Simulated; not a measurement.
# VK3O8C, PBE: a self-consistent calculation at fixed positions

Program: an electronic-structure code (development build), plane waves with its own PAW datasets. The cell is strained, with displaced atoms. It was generated, and needn't be a real material.

## Input

Lengths are in Å, energies in eV and positions fractional. Keys for the starting density, mixing and convergence are left out.

```yaml
crystal:
  lattice:
    - [4.555259, 4.792628, -0.054774]
    - [4.590908, -4.827138, 0.010146]
    - [3.114218, 0.02118, -4.849047]
  atoms:
    - { symbol: V, position: [0.414345, 0.442249, 0.781707] }
    - { symbol: K, position: [0.997429, 0.018834, 0.736433] }
    - { symbol: K, position: [0.783521, 0.328195, 0.157797] }
    - { symbol: K, position: [0.344008, 0.75508, 0.163044] }
    - { symbol: O, position: [0.324876, 0.295958, 0.146647] }
    - { symbol: O, position: [0.662233, 0.676682, 0.729243] }
    - { symbol: O, position: [0.669214, 0.654327, 0.320641] }
    - { symbol: O, position: [0.924089, 0.946234, 0.291353] }
    - { symbol: O, position: [0.451124, 0.175285, 0.696545] }
    - { symbol: O, position: [0.164532, 0.462295, 0.685701] }
    - { symbol: O, position: [0.646235, 0.249795, 0.702053] }
    - { symbol: O, position: [0.249614, 0.667626, 0.687911] }
    - { symbol: C, position: [0.757989, 0.745764, 0.439088] }
kpoints:
  mp_grid: { grid: [3, 3, 4], shift: [0.0, 0.5, 0.5] }
magnetization:
  spin_polarized: false
scf:
  occupations: { method: fermi_dirac }
  lower_state_search: "off"
hamiltonian:
  pseudopotentials: { kind: paw }
  xc: pbe
basis:
  ecutwfc: 420
```

## Result

- Free energy: -12316.3930 eV per cell, -947.4148 eV per atom (its zero depends on the PAW datasets)
- Energy extrapolated to zero smearing: -12316.3912 eV per cell
- Valence electrons: 92
- k-points at the start of the run: 18
- Spin: not polarised

Electrons near each atom are the smooth valence density's integral over a sphere (radii in Å: V 1.40, K 1.40, O 0.95, C 1.06). The spheres may overlap, only waves up to 11 Å⁻¹ are summed, and the values aren't ionic charges.

| Atom | Electrons |
|---|---|
| V 1 | 13.24 |
| K 2 | 7.81 |
| K 3 | 7.85 |
| K 4 | 7.84 |
| O 5 | 5.53 |
| O 6 | 5.77 |
| O 7 | 5.86 |
| O 8 | 5.72 |
| O 9 | 5.76 |
| O 10 | 5.68 |
| O 11 | 5.76 |
| O 12 | 5.67 |
| C 13 | 4.98 |

Long-wave Fourier components of the smooth valence density, as its integral over the cell times exp(-iG·r), in electrons:

| h k l | d, Å | Re | Im |
|---|---|---|---|
| 0 1 0 | 6.038 | -14.0 | -1.70 |
| 1 0 0 | 5.958 | -13.6 | -1.63 |
| 1 0 1 | 4.938 | 8.51 | -14.8 |
| 0 1 1 | 4.912 | 7.13 | -16.0 |
| 0 0 1 | 4.833 | -2.51 | 15.2 |
| 1 -1 0 | 4.809 | 17.9 | 3.18 |
| 1 1 1 | 4.384 | -12.8 | 1.51 |
| 1 1 0 | 3.836 | 15.3 | 10.3 |
| 1 -1 1 | 3.433 | -4.98 | 4.72 |
| 1 -1 -1 | 3.386 | -2.63 | -4.17 |
| 0 2 1 | 3.245 | 7.18 | 21.4 |
| 2 0 1 | 3.235 | 10.5 | 22.4 |
| 0 1 -1 | 3.178 | -9.59 | 1.64 |
| 1 0 -1 | 3.148 | -12.2 | 2.60 |

This state isn't known to be the ground state.
